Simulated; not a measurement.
# Ru, PBE: a self-consistent calculation at fixed positions

Program: an electronic-structure code (development build), plane waves with its own PAW datasets. The system is an isolated atom, molecule or cluster in a periodic box.

## Input

Lengths are in Å, energies in eV and positions fractional. Keys for the starting density, mixing and convergence are left out.

```yaml
crystal:
  lattice:
    - [9.225027, 0.0, 0.0]
    - [0.0, 9.01322, 0.0]
    - [0.0, 0.0, 9.465682]
  atoms:
    - { symbol: Ru, position: [0.5, 0.5, 0.5], spin: 4.0 }
kpoints:
  mp_grid: { grid: [1, 1, 1], shift: [0.0, 0.0, 0.0] }
magnetization:
  spin_polarized: true
scf:
  occupations: { method: gaussian, width: 0.0553 }
hamiltonian:
  pseudopotentials: { kind: paw }
  xc: pbe
basis:
  ecutwfc: 420
```

## Result

- Free energy: -5871.9425 eV per cell, -5871.9425 eV per atom (its zero depends on the PAW datasets)
- Energy extrapolated to zero smearing: -5871.9425 eV per cell
- Valence electrons: 16
- k-points at the start of the run: 1
- Spin: collinear
- Total spin moment of the cell: about 4.0 μB

Electrons near each atom are the smooth valence density's integral over a sphere (radii in Å: Ru 1.40). The spheres may overlap, only waves up to 11 Å⁻¹ are summed, and the values aren't ionic charges. The spin moments are the program's own, from other spheres that don't overlap.

| Atom | Electrons | Spin moment, μB |
|---|---|---|
| Ru 1 | 14.46 | 3.99 |

Long-wave Fourier components of the smooth valence density, as its integral over the cell times exp(-iG·r), in electrons:

| h k l | d, Å | Re | Im |
|---|---|---|---|
| 0 0 1 | 9.466 | -15.0 | 0.00 |
| 1 0 0 | 9.225 | -15.0 | 0.00 |
| 0 1 0 | 9.013 | -15.0 | 0.00 |
| 1 0 1 | 6.606 | 14.2 | 0.00 |
| 1 0 -1 | 6.606 | 14.2 | 0.00 |
| 0 1 1 | 6.527 | 14.1 | 0.00 |
| 0 1 -1 | 6.527 | 14.1 | 0.00 |
| 1 1 0 | 6.447 | 14.1 | 0.00 |
| 1 -1 0 | 6.447 | 14.1 | 0.00 |
| 1 1 1 | 5.328 | -13.3 | 0.00 |
| 1 1 -1 | 5.328 | -13.3 | 0.00 |
| 1 -1 1 | 5.328 | -13.3 | 0.00 |
| 1 -1 -1 | 5.328 | -13.3 | 0.00 |
| 0 0 2 | 4.733 | 12.8 | 0.00 |

This state isn't known to be the ground state.
